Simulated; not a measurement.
# Pb4Se4, PBE: a self-consistent calculation at fixed positions

Program: an electronic-structure code (development build), plane waves with its own PAW datasets. The cell is a known structure type with other elements put in, at an estimated volume. It was generated, and needn't be a real material.

## Input

Lengths are in Å, energies in eV and positions fractional. Keys for the starting density, mixing and convergence are left out.

```yaml
crystal:
  lattice:
    - [-4.124574, 4.124574, 3.600002]
    - [4.124574, -4.124574, 3.600002]
    - [4.124574, 4.124574, -3.600002]
  atoms:
    - { symbol: Pb, position: [0.25, 0.25, 0.0] }
    - { symbol: Pb, position: [0.75, 0.75, 0.0] }
    - { symbol: Pb, position: [0.75, 0.25, 0.5] }
    - { symbol: Pb, position: [0.25, 0.75, 0.5] }
    - { symbol: Se, position: [0.679, 0.179, 0.858] }
    - { symbol: Se, position: [0.179, 0.321, 0.5] }
    - { symbol: Se, position: [0.321, 0.821, 0.142] }
    - { symbol: Se, position: [0.821, 0.679, 0.5] }
kpoints:
  mp_grid: { grid: [4, 4, 3], shift: [0.0, 0.0, 0.0] }
magnetization:
  spin_polarized: false
scf:
  occupations: { method: fermi_dirac }
  lower_state_search: "off"
hamiltonian:
  pseudopotentials: { kind: paw }
  xc: pbe
basis:
  ecutwfc: 420
```

## Result

- Free energy: -69503.3989 eV per cell, -8687.9249 eV per atom (its zero depends on the PAW datasets)
- Energy extrapolated to zero smearing: -69503.3257 eV per cell
- Valence electrons: 120
- k-points at the start of the run: 17
- Spin: not polarised

Electrons near each atom are the smooth valence density's integral over a sphere (radii in Å: Pb 1.40, Se 1.40). The spheres may overlap, only waves up to 11 Å⁻¹ are summed, and the values aren't ionic charges.

| Atom | Electrons |
|---|---|
| Pb 1 | 11.73 |
| Pb 2 | 11.73 |
| Pb 3 | 12.04 |
| Pb 4 | 12.04 |
| Se 5 | 14.92 |
| Se 6 | 14.93 |
| Se 7 | 14.92 |
| Se 8 | 14.93 |

Long-wave Fourier components of the smooth valence density, as its integral over the cell times exp(-iG·r), in electrons:

| h k l | d, Å | Re | Im |
|---|---|---|---|
| 0 0 1 | 5.833 | -10.8 | 0.00 |
| 1 -1 0 | 5.833 | -10.8 | 0.00 |
| 1 -1 1 | 4.125 | 6.24 | 0.00 |
| 1 -1 -1 | 4.125 | 6.24 | 0.00 |
| 1 1 -1 | 3.600 | 13.6 | 0.00 |
| 0 1 1 | 3.283 | 32.4 | 0.00 |
| 0 1 -2 | 3.283 | -32.4 | 0.00 |
| 1 0 1 | 3.283 | -32.4 | 0.00 |
| 1 0 -2 | 3.283 | 32.4 | 0.00 |
| 1 -2 0 | 3.283 | -32.4 | 0.00 |
| 1 -2 1 | 3.283 | 32.4 | 0.00 |
| 2 -1 0 | 3.283 | 32.4 | 0.00 |
| 2 -1 -1 | 3.283 | -32.4 | 0.00 |
| 0 2 -1 | 3.063 | -8.04 | 0.00 |

This state isn't known to be the ground state.
